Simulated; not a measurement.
# Os2O4, r2SCAN: a self-consistent calculation at fixed positions

Program: an electronic-structure code (development build), plane waves with its own PAW datasets. The cell is a known structure type with other elements put in, at an estimated volume. It was generated, and needn't be a real material.

## Input

Lengths are in Å, energies in eV and positions fractional. Keys for the starting density, mixing and convergence are left out.

```yaml
crystal:
  lattice:
    - [4.66130669, 0.0, 0.0]
    - [0.0, 4.66130669, 0.0]
    - [0.0, 0.0, 3.06411777]
  atoms:
    - { symbol: Os, position: [0.0, 0.0, 0.0], spin: 4.0 }
    - { symbol: Os, position: [0.5, 0.5, 0.5], spin: -4.0 }
    - { symbol: O, position: [0.304, 0.304, 0.0] }
    - { symbol: O, position: [0.696, 0.696, 0.0] }
    - { symbol: O, position: [0.804, 0.196, 0.5] }
    - { symbol: O, position: [0.196, 0.804, 0.5] }
kpoints:
  mp_grid: { grid: [4, 4, 6], shift: [0.5, 0.5, 0.0] }
magnetization:
  spin_polarized: true
scf:
  occupations: { method: fermi_dirac }
hamiltonian:
  pseudopotentials: { kind: paw }
  xc: r2scan
basis:
  ecutwfc: 500
```

## Result

- Free energy: -25065.2626 eV per cell, -4177.5438 eV per atom (its zero depends on the PAW datasets)
- Energy extrapolated to zero smearing: -25065.2000 eV per cell
- Valence electrons: 56
- k-points at the start of the run: 24
- Spin: collinear
- Total spin moment of the cell: about 0.0 μB

Electrons near each atom are the smooth valence density's integral over a sphere (radii in Å: Os 1.40, O 0.95). The spheres may overlap, only waves up to 11 Å⁻¹ are summed, and the values aren't ionic charges. The spin moments are the program's own, from other spheres that don't overlap.

| Atom | Electrons | Spin moment, μB |
|---|---|---|
| Os 1 | 15.29 | 0.65 |
| Os 2 | 15.29 | -0.65 |
| O 3 | 5.80 | -0.04 |
| O 4 | 5.80 | -0.04 |
| O 5 | 5.80 | 0.04 |
| O 6 | 5.80 | 0.04 |

Long-wave Fourier components of the smooth valence density, as its integral over the cell times exp(-iG·r), in electrons:

| h k l | d, Å | Re | Im |
|---|---|---|---|
| 1 1 0 | 3.296 | 21.5 | 0.00 |
| 1 -1 0 | 3.296 | 21.5 | 0.00 |
| 0 1 1 | 2.561 | 9.78 | 0.00 |
| 0 1 -1 | 2.561 | 9.78 | 0.00 |
| 1 0 1 | 2.561 | 9.78 | 0.00 |
| 1 0 -1 | 2.561 | 9.78 | 0.00 |
| 0 2 0 | 2.331 | 2.10 | 0.00 |
| 2 0 0 | 2.331 | 2.10 | 0.00 |
| 1 1 1 | 2.244 | -12.3 | 0.00 |
| 1 1 -1 | 2.244 | -12.3 | 0.00 |
| 1 -1 1 | 2.244 | 12.3 | 0.00 |
| 1 -1 -1 | 2.244 | 12.3 | 0.00 |
| 1 2 0 | 2.085 | 7.61 | 0.00 |
| 1 -2 0 | 2.085 | -7.61 | 0.00 |

This state isn't known to be the ground state.
